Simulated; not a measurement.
# Mn2P2, PBEsol +U with spin-orbit coupling: a self-consistent calculation at fixed positions

Program: an electronic-structure code (development build), plane waves with its own PAW datasets. The cell is a known structure type with other elements put in, then strained and with its atoms displaced. It was generated, and needn't be a real material.

## Input

Lengths are in Å, energies in eV and positions fractional. Keys for the starting density, mixing and convergence are left out.

```yaml
crystal:
  lattice:
    - [1.692834, 2.852911, -0.002121]
    - [-1.630529, 2.816939, -0.010149]
    - [0.015701, -0.013856, 6.331663]
  atoms:
    - { symbol: Mn, position: [0.998347, 0.994782, 0.00409], spin: 4.5, spin_axis: [0.5103, 0.86, -0.00064] }
    - { symbol: Mn, position: [0.973021, 0.007083, 0.507975], spin: 4.5, spin_axis: [0.5103, 0.86, -0.00064] }
    - { symbol: P, position: [0.311837, 0.313016, 0.243071] }
    - { symbol: P, position: [0.660262, 0.680924, 0.73459] }
kpoints:
  mp_grid: { grid: [6, 6, 3], shift: [0.0, 0.0, 0.0] }
magnetization:
  noncollinear: true
  spin_orbit: true
scf:
  occupations: { method: cold, width: 0.1812 }
hamiltonian:
  pseudopotentials: { kind: paw_fr }
  xc: pbesol
  hubbard:
    projectors: all-electron-ortho-atomic
    sites: [{ species: Mn, l: d, u_eff: 6.3 }]
basis:
  ecutwfc: 420
```

## Result

- Free energy: -9212.9092 eV per cell, -2303.2273 eV per atom (its zero depends on the PAW datasets)
- Energy extrapolated to zero smearing: -9212.9100 eV per cell
- Valence electrons: 40
- k-points at the start of the run: 108
- Spin: spinor wavefunctions
- Total spin moment of the cell: about (4.2, 7.0, 0.0) μB

Electrons near each atom are the smooth valence density's integral over a sphere (radii in Å: Mn 1.40, P 1.39). The spheres may overlap, only waves up to 11 Å⁻¹ are summed, and the values aren't ionic charges. The spin moments are the program's own, under a smooth weight round each atom that overlaps its neighbours', so an atom can show some of a neighbour's spin and they needn't add up to the total.

| Atom | Electrons | Spin moment (x, y, z), μB |
|---|---|---|
| Mn 1 | 14.38 | 2.02, 3.40, 0.00 |
| Mn 2 | 14.49 | 1.98, 3.34, 0.00 |
| P 3 | 4.78 | -0.06, -0.10, 0.00 |
| P 4 | 4.83 | -0.05, -0.08, 0.00 |

Eigenvalues of the Hubbard occupation matrices (spin and orbital together):

- Mn 1 3d: 0.03 0.04 0.05 0.16 0.20 0.94 0.96 0.99 0.99 0.99
- Mn 2 3d: 0.04 0.04 0.05 0.18 0.22 0.93 0.95 0.99 0.99 0.99

Long-wave Fourier components of the smooth valence density, as the integral over the cell of the density times exp(-iG·r), in electrons:

| h k l | d, Å | Re | Im |
|---|---|---|---|
| 0 0 1 | 6.332 | -0.21 | 0.32 |
| 0 0 2 | 3.166 | 17.2 | -2.23 |
| 1 0 0 | 2.894 | 18.5 | 1.68 |
| 0 1 0 | 2.840 | 18.7 | -0.14 |
| 1 1 0 | 2.834 | 17.8 | 1.45 |
| 1 0 1 | 2.634 | -2.19 | -1.65 |
| 1 0 -1 | 2.630 | 2.56 | -1.70 |
| 0 1 -1 | 2.597 | 2.29 | 0.38 |
| 1 1 -1 | 2.591 | -1.74 | -1.06 |
| 0 1 1 | 2.585 | -2.17 | 0.75 |
| 1 1 1 | 2.583 | 1.90 | -0.20 |
| 1 0 2 | 2.138 | 16.5 | 0.32 |
| 1 0 -2 | 2.134 | 16.1 | 2.62 |
| 0 1 -2 | 2.121 | 16.2 | 1.08 |

This state isn't known to be the ground state.
